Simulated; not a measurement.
# ErNi2Si2, HSE06: a self-consistent calculation at fixed positions

Program: an electronic-structure code (development build), plane waves with its own PAW datasets. The cell matches entry 2211527 of the Crystallography Open Database, at 1.002 times its volume per atom.

## Input

Lengths are in Å, energies in eV and positions fractional. Keys for the starting density, mixing and convergence are left out.

```yaml
crystal:
  lattice:
    - [-1.97302245, 1.97302245, 4.7750636]
    - [1.97302245, -1.97302245, 4.7750636]
    - [1.97302245, 1.97302245, -4.7750636]
  atoms:
    - { symbol: Er, position: [0.0, 0.0, 0.0], spin: 3.0 }
    - { symbol: Ni, position: [0.75, 0.25, 0.5], spin: -2.0 }
    - { symbol: Ni, position: [0.25, 0.75, 0.5], spin: 2.0 }
    - { symbol: Si, position: [0.3745, 0.3745, 0.0] }
    - { symbol: Si, position: [0.6255, 0.6255, 0.0] }
kpoints:
  mp_grid: { grid: [5, 5, 6], shift: [0, 0, 0] }
magnetization:
  spin_polarized: true
scf:
  occupations: { method: fermi_dirac }
hamiltonian:
  pseudopotentials: { kind: paw }
  xc: hse06
basis:
  ecutwfc: 420
```

## Result

- Free energy: -25039.6073 eV per cell, -5007.9215 eV per atom (its zero depends on the PAW datasets)
- Energy extrapolated to zero smearing: -25039.5848 eV per cell
- Valence electrons: 66
- k-points at the start of the run: 48
- Spin: collinear
- Total spin moment of the cell: about 4.5 μB

Electrons near each atom are the smooth valence density's integral over a sphere (radii in Å: Er 1.40, Ni 1.38, Si 1.40). The spheres may overlap, only waves up to 11 Å⁻¹ are summed, and the values aren't ionic charges. The spin moments are the program's own, from other spheres that don't overlap.

| Atom | Electrons | Spin moment, μB |
|---|---|---|
| Er 1 | 19.84 | 3.08 |
| Ni 2 | 18.05 | 0.69 |
| Ni 3 | 18.05 | 0.69 |
| Si 4 | 3.78 | 0.01 |
| Si 5 | 3.78 | 0.01 |

Long-wave Fourier components of the smooth valence density, as its integral over the cell times exp(-iG·r), in electrons:

| h k l | d, Å | Re | Im |
|---|---|---|---|
| 1 1 -1 | 4.775 | -13.9 | 0.00 |
| 0 1 -1 | 3.647 | 13.7 | 0.00 |
| 0 1 0 | 3.647 | 13.7 | 0.00 |
| 1 0 0 | 3.647 | 13.7 | 0.00 |
| 1 0 -1 | 3.647 | 13.7 | 0.00 |
| 0 0 1 | 2.790 | -11.0 | 0.00 |
| 1 -1 0 | 2.790 | -11.0 | 0.00 |
| 1 2 -2 | 2.478 | 13.1 | 0.00 |
| 1 2 -1 | 2.478 | 13.1 | 0.00 |
| 2 1 -1 | 2.478 | 13.1 | 0.00 |
| 2 1 -2 | 2.478 | 13.1 | 0.00 |
| 0 2 -1 | 2.409 | 36.2 | 0.00 |
| 1 1 0 | 2.409 | 36.2 | 0.00 |
| 1 1 -2 | 2.409 | 36.2 | 0.00 |

This state isn't known to be the ground state. A hybrid can settle in a wrong state on a partly filled d or f shell, so these values are doubtful.
